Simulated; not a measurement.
# AgCl, PBE: a self-consistent calculation at fixed positions

Program: an electronic-structure code (development build), plane waves with its own PAW datasets. The cell is a known structure type with other elements put in, at an estimated volume. It was generated, and needn't be a real material.

## Input

Lengths are in Å, energies in eV and positions fractional. Keys for the starting density, mixing and convergence are left out.

```yaml
crystal:
  lattice:
    - [0.0, 2.89378, 2.89378]
    - [2.89378, 0.0, 2.89378]
    - [2.89378, 2.89378, 0.0]
  atoms:
    - { symbol: Ag, position: [0.0, 0.0, 0.0] }
    - { symbol: Cl, position: [0.25, 0.25, 0.25] }
kpoints:
  mp_grid: { grid: [5, 5, 5], shift: [0.0, 0.0, 0.0] }
magnetization:
  spin_polarized: false
scf:
  occupations: { method: fermi_dirac }
  lower_state_search: "off"
hamiltonian:
  pseudopotentials: { kind: paw }
  xc: pbe
basis:
  ecutwfc: 420
```

## Result

- Free energy: -8670.8334 eV per cell, -4335.4167 eV per atom (its zero depends on the PAW datasets)
- Energy extrapolated to zero smearing: -8670.8333 eV per cell
- Valence electrons: 26
- k-points at the start of the run: 10
- Spin: not polarised

Electrons near each atom are the smooth valence density's integral over a sphere (radii in Å: Ag 1.40, Cl 1.28). The spheres may overlap, only waves up to 11 Å⁻¹ are summed, and the values aren't ionic charges.

| Atom | Electrons |
|---|---|
| Ag 1 | 18.05 |
| Cl 2 | 6.31 |

Long-wave Fourier components of the smooth valence density, as its integral over the cell times exp(-iG·r), in electrons:

| h k l | d, Å | Re | Im |
|---|---|---|---|
| 0 0 1 | 3.341 | 13.6 | -4.02 |
| 0 1 0 | 3.341 | 13.6 | -4.02 |
| 1 0 0 | 3.341 | 13.6 | -4.02 |
| 1 1 1 | 3.341 | 13.6 | 4.02 |
| 0 1 1 | 2.894 | 9.03 | 0.00 |
| 1 0 1 | 2.894 | 9.03 | 0.00 |
| 1 1 0 | 2.894 | 9.03 | 0.00 |
| 0 1 -1 | 2.046 | 10.2 | 0.00 |
| 1 0 -1 | 2.046 | 10.2 | 0.00 |
| 1 1 2 | 2.046 | 10.2 | 0.00 |
| 1 2 1 | 2.046 | 10.2 | 0.00 |
| 1 -1 0 | 2.046 | 10.2 | 0.00 |
| 2 1 1 | 2.046 | 10.2 | 0.00 |
| 1 2 2 | 1.745 | 6.84 | -0.76 |

This state isn't known to be the ground state.
